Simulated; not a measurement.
# O6Co2Nd2, a composed functional: a self-consistent calculation at fixed positions

Program: an electronic-structure code (development build), plane waves with its own PAW datasets. The cell is a slab in vacuum. It was generated, and needn't be a real material.

## Input

Lengths are in Å, energies in eV and positions fractional. Keys for the starting density, mixing and convergence are left out.

```yaml
crystal:
  lattice:
    - [3.812899, 0.0, 0.0]
    - [-0.022849, 3.783065, 0.0]
    - [0.0, 0.0, 22.77885662]
  atoms:
    - { symbol: O, position: [0.511687, 0.484636, 0.37390553] }
    - { symbol: O, position: [0.545969, 0.473322, 0.54313977] }
    - { symbol: O, position: [0.042232, 0.503903, 0.45683474] }
    - { symbol: O, position: [0.07268, 0.477108, 0.62684694] }
    - { symbol: O, position: [0.530136, 0.991846, 0.45584543] }
    - { symbol: O, position: [0.568637, 0.97954, 0.62371948] }
    - { symbol: Co, position: [0.544613, 0.484586, 0.45609872], spin: 3.0 }
    - { symbol: Co, position: [0.577656, 0.485529, 0.62296126], spin: -3.0 }
    - { symbol: Nd, position: [0.011149, 0.989767, 0.37315306], spin: 3.0 }
    - { symbol: Nd, position: [0.054388, 0.999055, 0.54210441], spin: -3.0 }
kpoints:
  mp_grid: { grid: [5, 5, 1], shift: [0.0, 0.5, 0.0] }
magnetization:
  spin_polarized: true
scf:
  occupations: { method: fermi_dirac, width: 0.0409 }
hamiltonian:
  pseudopotentials: { kind: paw }
  xc: { exchange: { slater: 0.46, rpbe: 0.54 }, correlation: lda }
efield:
  axis: 3
  dipole_correction: true
basis:
  ecutwfc: 420
```

## Result

- Free energy: -28210.8487 eV per cell, -2821.0849 eV per atom (its zero depends on the PAW datasets)
- Energy extrapolated to zero smearing: -28210.8242 eV per cell
- Valence electrons: 98
- k-points at the start of the run: 13
- Spin: collinear
- Total spin moment of the cell: about -2.9 μB

Electrons near each atom are the smooth valence density's integral over a sphere (radii in Å: O 0.95, Co 1.39, Nd 1.40). The spheres may overlap, only waves up to 11 Å⁻¹ are summed, and the values aren't ionic charges. The spin moments are the program's own, from other spheres that don't overlap.

| Atom | Electrons | Spin moment, μB |
|---|---|---|
| O 1 | 5.62 | -0.06 |
| O 2 | 5.72 | -0.02 |
| O 3 | 5.69 | -0.01 |
| O 4 | 5.60 | -0.20 |
| O 5 | 5.70 | -0.02 |
| O 6 | 5.61 | -0.21 |
| Co 7 | 17.94 | -0.49 |
| Co 8 | 17.57 | -1.89 |
| Nd 9 | 11.45 | 3.25 |
| Nd 10 | 11.40 | -2.99 |

Long-wave Fourier components of the smooth valence density, as its integral over the cell times exp(-iG·r), in electrons:

| h k l | d, Å | Re | Im |
|---|---|---|---|
| 0 0 1 | 22.779 | -81.1 | 3.57 |
| 0 0 2 | 11.389 | 40.6 | -4.12 |
| 0 0 3 | 7.593 | 0.94 | -0.04 |
| 0 0 4 | 5.695 | -23.1 | 8.01 |
| 0 0 5 | 4.556 | 20.2 | -16.2 |
| 1 0 0 | 3.813 | -19.1 | 8.11 |
| 0 0 6 | 3.796 | -2.47 | 20.4 |
| 0 1 0 | 3.783 | -20.6 | -3.01 |
| 1 0 1 | 3.760 | 13.1 | -12.5 |
| 1 0 -1 | 3.760 | 19.5 | -0.20 |
| 0 1 1 | 3.732 | 18.2 | -4.58 |
| 0 1 -1 | 3.732 | 16.4 | 9.71 |
| 1 0 2 | 3.616 | -5.29 | 8.60 |
| 1 0 -2 | 3.616 | -13.1 | -4.54 |

A later search on this cell and these settings reached a state 4.7 meV per atom lower, so the state above isn't the ground state. An open f shell has many self-consistent states, and a run often ends in a higher one.
